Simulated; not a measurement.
# SH, r2SCAN: a self-consistent calculation at fixed positions

Program: an electronic-structure code (development build), plane waves with its own PAW datasets. The system is an isolated atom, molecule or cluster in a periodic box.

## Input

Lengths are in Å, energies in eV and positions fractional. Keys for the starting density, mixing and convergence are left out.

```yaml
crystal:
  lattice:
    - [9.155801, 0.0, 0.0]
    - [0.0, 8.643714, 0.0]
    - [0.0, 0.0, 10.294438]
  atoms:
    - { symbol: S, position: [0.528395082, 0.49350376, 0.562120149], spin: 1.0 }
    - { symbol: H, position: [0.471604918, 0.50649624, 0.437879851] }
kpoints:
  mp_grid: { grid: [1, 1, 1], shift: [0.0, 0.0, 0.0] }
magnetization:
  spin_polarized: true
scf:
  occupations: { method: gaussian, width: 0.0201 }
hamiltonian:
  pseudopotentials: { kind: paw }
  xc: r2scan
basis:
  ecutwfc: 500
```

## Result

- Free energy: -920.2956 eV per cell, -460.1478 eV per atom (its zero depends on the PAW datasets)
- Energy extrapolated to zero smearing: -920.2956 eV per cell
- Valence electrons: 7
- k-points at the start of the run: 1
- Spin: collinear
- Total spin moment of the cell: about 1.0 μB

Electrons near each atom are the smooth valence density's integral over a sphere (radii in Å: S 1.32, H 0.66). The spheres may overlap, only waves up to 11 Å⁻¹ are summed, and the values aren't ionic charges. The spin moments are the program's own, from other spheres that don't overlap.

| Atom | Electrons | Spin moment, μB |
|---|---|---|
| S 1 | 5.13 | 0.14 |
| H 2 | 0.72 | -0.01 |

Long-wave Fourier components of the smooth valence density, as its integral over the cell times exp(-iG·r), in electrons:

| h k l | d, Å | Re | Im |
|---|---|---|---|
| 0 0 1 | 10.294 | -6.05 | 1.84 |
| 1 0 0 | 9.156 | -6.27 | 0.83 |
| 0 1 0 | 8.644 | -6.33 | -0.19 |
| 1 0 1 | 6.841 | 5.07 | -2.35 |
| 1 0 -1 | 6.841 | 5.77 | 0.90 |
| 0 1 1 | 6.620 | 5.53 | -1.46 |
| 0 1 -1 | 6.620 | 5.42 | 1.81 |
| 1 1 0 | 6.285 | 5.81 | -0.58 |
| 1 -1 0 | 6.285 | 5.54 | -0.89 |
| 1 1 1 | 5.364 | -4.76 | 1.98 |
| 1 1 -1 | 5.364 | -5.31 | -0.98 |
| 1 -1 1 | 5.364 | -4.43 | 2.19 |
| 1 -1 -1 | 5.364 | -5.15 | -0.63 |
| 0 0 2 | 5.147 | 3.81 | -2.66 |

This state isn't known to be the ground state.
